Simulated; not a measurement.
# Te6Cr2Cs2, r2SCAN: a self-consistent calculation at fixed positions

Program: an electronic-structure code (development build), plane waves with its own PAW datasets. The cell is a slab in vacuum. It was generated, and needn't be a real material.

## Input

Lengths are in Å, energies in eV and positions fractional. Keys for the starting density, mixing and convergence are left out.

```yaml
crystal:
  lattice:
    - [6.676609, 0.0, 0.0]
    - [0.019365, -7.830567, 0.0]
    - [0.0, 0.0, 21.53819885]
  atoms:
    - { symbol: Te, position: [0.259001, 0.993118, 0.548487] }
    - { symbol: Te, position: [0.764774, 0.240656, 0.60093889] }
    - { symbol: Te, position: [0.265631, 0.479242, 0.5512946] }
    - { symbol: Te, position: [0.765483, 0.489827, 0.45237894] }
    - { symbol: Te, position: [0.269592, 0.254212, 0.4004245] }
    - { symbol: Te, position: [0.768132, 0.005319, 0.44827169] }
    - { symbol: Cr, position: [0.993575, 0.247649, 0.50075992] }
    - { symbol: Cr, position: [0.495198, 0.254421, 0.50164067] }
    - { symbol: Cs, position: [0.749683, 0.741001, 0.60535233] }
    - { symbol: Cs, position: [0.25119, 0.749448, 0.39464767] }
kpoints:
  mp_grid: { grid: [3, 3, 1], shift: [0.5, 0.0, 0.0] }
magnetization:
  spin_polarized: false
scf:
  occupations: { method: fermi_dirac, width: 0.0277 }
  lower_state_search: "off"
hamiltonian:
  pseudopotentials: { kind: paw }
  xc: r2scan
efield:
  axis: 3
  dipole_correction: true
basis:
  ecutwfc: 500
```

## Result

- Free energy: -60107.9163 eV per cell, -6010.7916 eV per atom (its zero depends on the PAW datasets)
- Energy extrapolated to zero smearing: -60107.9085 eV per cell
- Valence electrons: 142
- k-points at the start of the run: 5
- Spin: not polarised

Electrons near each atom are the smooth valence density's integral over a sphere (radii in Å: Te 1.40, Cr 1.40, Cs 1.40). The spheres may overlap, only waves up to 11 Å⁻¹ are summed, and the values aren't ionic charges.

| Atom | Electrons |
|---|---|
| Te 1 | 14.04 |
| Te 2 | 14.08 |
| Te 3 | 14.09 |
| Te 4 | 14.07 |
| Te 5 | 14.07 |
| Te 6 | 14.04 |
| Cr 7 | 13.15 |
| Cr 8 | 13.16 |
| Cs 9 | 6.68 |
| Cs 10 | 6.67 |

Long-wave Fourier components of the smooth valence density, as its integral over the cell times exp(-iG·r), in electrons:

| h k l | d, Å | Re | Im |
|---|---|---|---|
| 0 0 1 | 21.538 | -127 | 0.36 |
| 0 0 2 | 10.769 | 89.8 | -0.56 |
| 0 1 0 | 7.831 | 0.05 | -43.5 |
| 0 1 1 | 7.359 | 0.28 | 40.4 |
| 0 1 -1 | 7.359 | -0.26 | 40.5 |
| 0 0 3 | 7.179 | -44.9 | 0.55 |
| 1 0 0 | 6.677 | 0.30 | 0.10 |
| 1 0 1 | 6.377 | -7.75 | 0.11 |
| 1 0 -1 | 6.377 | 7.05 | -0.19 |
| 0 1 2 | 6.333 | -0.56 | -32.0 |
| 0 1 -2 | 6.333 | 0.25 | -32.3 |
| 1 0 2 | 5.675 | 6.66 | 0.14 |
| 1 0 -2 | 5.675 | -5.76 | -0.34 |
| 0 0 4 | 5.385 | 8.32 | -0.43 |

This state isn't known to be the ground state.
